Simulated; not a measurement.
# Cu2Ag2Se2, HSE06: a self-consistent calculation at fixed positions

Program: an electronic-structure code (development build), plane waves with its own PAW datasets. The cell is strained, with displaced atoms. It was generated, and needn't be a real material.

## Input

Lengths are in Å, energies in eV and positions fractional. Keys for the starting density, mixing and convergence are left out.

```yaml
crystal:
  lattice:
    - [4.108283, -0.00185, -0.00238]
    - [-0.001834, 4.076544, 0.005903]
    - [-0.003658, 0.009151, 6.319734]
  atoms:
    - { symbol: Cu, position: [0.245609, 0.742593, 0.119517], spin: 1.0 }
    - { symbol: Cu, position: [0.780839, 0.207731, 0.876665], spin: 1.0 }
    - { symbol: Ag, position: [0.233414, 0.203238, 0.450351] }
    - { symbol: Ag, position: [0.750488, 0.758628, 0.554835] }
    - { symbol: Se, position: [0.273881, 0.23583, 0.888659] }
    - { symbol: Se, position: [0.729991, 0.73558, 0.107888] }
kpoints:
  mp_grid: { grid: [3, 3, 2], shift: [0, 0, 0] }
magnetization:
  spin_polarized: true
scf:
  occupations: { method: fermi_dirac }
hamiltonian:
  pseudopotentials: { kind: paw }
  xc: hse06
basis:
  ecutwfc: 420
```

## Result

The hybrid ran on the mesh above. Its free energy and density were then corrected to a 5×5×3 mesh, by adding the change that a PBE run showed between the two meshes.

- Free energy: -39373.5469 eV per cell, -6562.2578 eV per atom (its zero depends on the PAW datasets)
- Valence electrons: 108
- k-points at the start of the run: 10
- Spin: collinear, with every site's spin moment under 0.01 μB

Electrons near each atom are the smooth valence density's integral over a sphere (radii in Å: Cu 1.40, Ag 1.40, Se 1.40). The spheres may overlap, only waves up to 11 Å⁻¹ are summed, and the values aren't ionic charges.

| Atom | Electrons |
|---|---|
| Cu 1 | 19.40 |
| Cu 2 | 19.40 |
| Ag 3 | 17.93 |
| Ag 4 | 17.93 |
| Se 5 | 15.69 |
| Se 6 | 15.70 |

Long-wave Fourier components of the smooth valence density, as the integral over the cell of the density times exp(-iG·r), in electrons:

| h k l | d, Å | Re | Im |
|---|---|---|---|
| 0 0 1 | 6.320 | 15.5 | 1.08 |
| 1 0 0 | 4.108 | 1.71 | -0.17 |
| 0 1 0 | 4.077 | 8.70 | 1.18 |
| 1 0 -1 | 3.446 | 13.6 | -1.36 |
| 1 0 1 | 3.443 | -16.6 | 0.98 |
| 0 1 1 | 3.430 | 24.9 | 4.07 |
| 0 1 -1 | 3.421 | -29.3 | -3.30 |
| 0 0 2 | 3.160 | 26.4 | -0.56 |
| 1 -1 0 | 2.895 | 18.1 | 2.84 |
| 1 1 0 | 2.892 | -15.9 | -3.61 |
| 1 -1 -1 | 2.635 | -21.8 | 3.35 |
| 1 1 1 | 2.631 | 22.0 | 3.14 |
| 1 -1 1 | 2.629 | -28.2 | 5.67 |
| 1 1 -1 | 2.629 | 28.6 | 4.51 |

This state isn't known to be the ground state.
